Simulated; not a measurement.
# RbNbO3, HSE06: a self-consistent calculation at fixed positions

Program: an electronic-structure code (development build), plane waves with its own PAW datasets. The cell is strained, with displaced atoms. It was generated, and needn't be a real material.

## Input

Lengths are in Å, energies in eV and positions fractional. Keys for the starting density, mixing and convergence are left out.

```yaml
crystal:
  lattice:
    - [-4.072042, 0.006953, -0.024087]
    - [0.022753, -2.970426, 3.013753]
    - [0.012617, 2.955692, 2.999126]
  atoms:
    - { symbol: Rb, position: [0.00504, 0.056181, 0.016694] }
    - { symbol: Nb, position: [0.48094, 0.519952, 0.474916] }
    - { symbol: O, position: [0.008348, 0.558993, 0.550222] }
    - { symbol: O, position: [0.510336, 0.085751, 0.534405] }
    - { symbol: O, position: [0.526325, 0.56302, 0.047781] }
kpoints:
  mp_grid: { grid: [3, 3, 3], shift: [0, 0, 0] }
magnetization:
  spin_polarized: false
scf:
  occupations: { method: fermi_dirac }
hamiltonian:
  pseudopotentials: { kind: paw }
  xc: hse06
basis:
  ecutwfc: 420
```

## Result

The hybrid ran on the mesh above. Its free energy and density were then corrected to a 5×4×4 mesh, by adding the change that a PBE run showed between the two meshes.

- Free energy: -9530.4246 eV per cell, -1906.0849 eV per atom (its zero depends on the PAW datasets)
- Valence electrons: 40
- k-points at the start of the run: 14
- Spin: not polarised

Electrons near each atom are the smooth valence density's integral over a sphere (radii in Å: Rb 1.40, Nb 1.40, O 0.95). The spheres may overlap, only waves up to 11 Å⁻¹ are summed, and the values aren't ionic charges.

| Atom | Electrons |
|---|---|
| Rb 1 | 7.54 |
| Nb 2 | 11.92 |
| O 3 | 5.73 |
| O 4 | 5.75 |
| O 5 | 5.77 |

Long-wave Fourier components of the smooth valence density, as the integral over the cell of the density times exp(-iG·r), in electrons:

| h k l | d, Å | Re | Im |
|---|---|---|---|
| 0 1 0 | 4.231 | -8.43 | 0.24 |
| 0 0 1 | 4.210 | -7.93 | -0.81 |
| 1 0 0 | 4.072 | -7.83 | -0.30 |
| 0 1 1 | 3.006 | 7.11 | 1.62 |
| 0 1 -1 | 2.963 | 5.93 | -1.20 |
| 1 -1 0 | 2.950 | 6.21 | 0.37 |
| 1 0 -1 | 2.936 | 6.08 | -1.08 |
| 1 0 1 | 2.918 | 6.26 | 3.66 |
| 1 1 0 | 2.918 | 6.16 | 0.54 |
| 1 -1 -1 | 2.432 | 6.94 | 7.50 |
| 1 1 1 | 2.405 | 5.38 | -10.4 |
| 1 -1 1 | 2.400 | 9.43 | -0.66 |
| 1 1 -1 | 2.392 | 8.72 | -2.80 |
| 0 2 0 | 2.115 | 11.9 | -9.90 |

This state isn't known to be the ground state.
